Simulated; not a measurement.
# Er2S4Rb2, PBE: a self-consistent calculation at fixed positions

Program: an electronic-structure code (development build), plane waves with its own PAW datasets. The cell is strained, with displaced atoms. It was generated, and needn't be a real material.

## Input

Lengths are in Å, energies in eV and positions fractional. Keys for the starting density, mixing and convergence are left out.

```yaml
crystal:
  lattice:
    - [6.081825, 3.460499, 0.018139]
    - [-2.041688, 3.485464, 0.012599]
    - [2.032504, 1.183988, 7.648033]
  atoms:
    - { symbol: Er, position: [0.002469, 0.455016, 0.485709] }
    - { symbol: Er, position: [0.480504, 0.976226, 0.521964] }
    - { symbol: S, position: [0.214968, 0.478976, 0.743338] }
    - { symbol: S, position: [0.777037, 0.016064, 0.718506] }
    - { symbol: S, position: [0.237434, 0.020694, 0.313707] }
    - { symbol: S, position: [0.73026, 0.580954, 0.279786] }
    - { symbol: Rb, position: [0.000327, 0.022456, 0.986113] }
    - { symbol: Rb, position: [0.48111, 0.556723, 0.990128] }
kpoints:
  mp_grid: { grid: [3, 5, 3], shift: [0.5, 0.5, 0.0] }
magnetization:
  spin_polarized: false
scf:
  occupations: { method: fermi_dirac }
  lower_state_search: "off"
hamiltonian:
  pseudopotentials: { kind: paw }
  xc: pbe
basis:
  ecutwfc: 420
```

## Result

- Free energy: -34326.7803 eV per cell, -4290.8475 eV per atom (its zero depends on the PAW datasets)
- Energy extrapolated to zero smearing: -34326.1775 eV per cell
- Valence electrons: 86
- k-points at the start of the run: 23
- Spin: not polarised

Electrons near each atom are the smooth valence density's integral over a sphere (radii in Å: Er 1.40, S 1.32, Rb 1.40). The spheres may overlap, only waves up to 11 Å⁻¹ are summed, and the values aren't ionic charges.

| Atom | Electrons |
|---|---|
| Er 1 | 19.92 |
| Er 2 | 19.84 |
| S 3 | 5.34 |
| S 4 | 5.30 |
| S 5 | 5.39 |
| S 6 | 5.26 |
| Rb 7 | 7.56 |
| Rb 8 | 7.50 |

Long-wave Fourier components of the smooth valence density, as its integral over the cell times exp(-iG·r), in electrons:

| h k l | d, Å | Re | Im |
|---|---|---|---|
| 0 0 1 | 7.642 | -29.1 | 2.54 |
| 1 0 0 | 6.682 | 2.04 | -3.55 |
| 1 0 1 | 5.986 | 0.26 | 0.08 |
| 1 0 -1 | 4.422 | -1.03 | 3.86 |
| 0 1 0 | 4.039 | 1.27 | -0.53 |
| 1 0 2 | 3.844 | 1.40 | 3.96 |
| 0 0 2 | 3.821 | 29.4 | 2.35 |
| 0 1 1 | 3.580 | -0.15 | 6.51 |
| 0 1 -1 | 3.562 | -2.73 | -0.31 |
| 1 -1 0 | 3.478 | -18.8 | 8.76 |
| 2 0 1 | 3.461 | -20.0 | -0.47 |
| 1 1 0 | 3.436 | -22.3 | -10.3 |
| 1 -1 1 | 3.360 | 26.8 | -3.87 |
| 2 0 0 | 3.341 | 27.7 | 2.78 |

This state isn't known to be the ground state.
